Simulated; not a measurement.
# Ge2BLi3Sr, a composed functional: a self-consistent calculation at fixed positions

Program: an electronic-structure code (development build), plane waves with its own PAW datasets. The cell is a crystal's, with a point defect. It was generated, and needn't be a real material.

## Input

Lengths are in Å, energies in eV and positions fractional. Keys for the starting density, mixing and convergence are left out.

```yaml
crystal:
  lattice:
    - [4.785574, 0.000409, 0.006769]
    - [-2.392433, 4.150807, 0.003497]
    - [-2.383402, 1.394345, 6.523228]
  atoms:
    - { symbol: Ge, position: [0.403905, 0.623819, 0.24361] }
    - { symbol: Ge, position: [0.311162, 0.736579, 0.828555] }
    - { symbol: B, position: [0.136653, 0.922401, 0.363043] }
    - { symbol: Li, position: [0.790231, 0.141494, 0.512191] }
    - { symbol: Sr, position: [0.712582, 0.315929, 0.09293] }
    - { symbol: Li, position: [0.969467, 0.996387, 0.978421] }
    - { symbol: Li, position: [0.539285, 0.453923, 0.649943] }
kpoints:
  mp_grid: { grid: [5, 5, 3], shift: [0.0, 0.0, 0.0] }
magnetization:
  spin_polarized: false
scf:
  occupations: { method: fermi_dirac }
  lower_state_search: "off"
hamiltonian:
  pseudopotentials: { kind: paw }
  xc: { exchange: { slater: 0.78, b88: 0.22 }, correlation: lda }
basis:
  ecutwfc: 420
```

## Result

- Free energy: -12724.1145 eV per cell, -1817.7306 eV per atom (its zero depends on the PAW datasets)
- Energy extrapolated to zero smearing: -12724.0742 eV per cell
- Valence electrons: 50
- k-points at the start of the run: 38
- Spin: not polarised

Electrons near each atom are the smooth valence density's integral over a sphere (radii in Å: Ge 1.40, B 1.15, Li 1.40, Sr 1.40). The spheres may overlap, only waves up to 11 Å⁻¹ are summed, and the values aren't ionic charges.

| Atom | Electrons |
|---|---|
| Ge 1 | 12.86 |
| Ge 2 | 12.82 |
| B 3 | 2.16 |
| Li 4 | 2.51 |
| Sr 5 | 8.24 |
| Li 6 | 2.77 |
| Li 7 | 2.60 |

Long-wave Fourier components of the smooth valence density, as its integral over the cell times exp(-iG·r), in electrons:

| h k l | d, Å | Re | Im |
|---|---|---|---|
| 0 0 1 | 6.524 | 10.2 | -5.25 |
| 1 0 0 | 4.060 | -13.1 | -9.25 |
| 0 1 0 | 4.058 | -8.21 | 12.1 |
| 1 -1 -1 | 4.055 | -10.5 | 7.14 |
| 0 1 1 | 3.826 | -5.56 | 8.18 |
| 1 -1 0 | 3.818 | -9.39 | 11.3 |
| 1 0 -1 | 3.812 | -5.77 | -5.12 |
| 0 0 2 | 3.262 | -10.9 | 2.96 |
| 1 0 1 | 3.170 | 2.57 | 2.00 |
| 1 -1 -2 | 3.162 | 6.80 | -6.61 |
| 0 1 -1 | 3.160 | 1.81 | -2.74 |
| 0 1 2 | 2.853 | -2.60 | -10.1 |
| 1 -1 1 | 2.847 | -1.30 | -5.66 |
| 1 0 -2 | 2.841 | -0.40 | 12.4 |

This state isn't known to be the ground state.
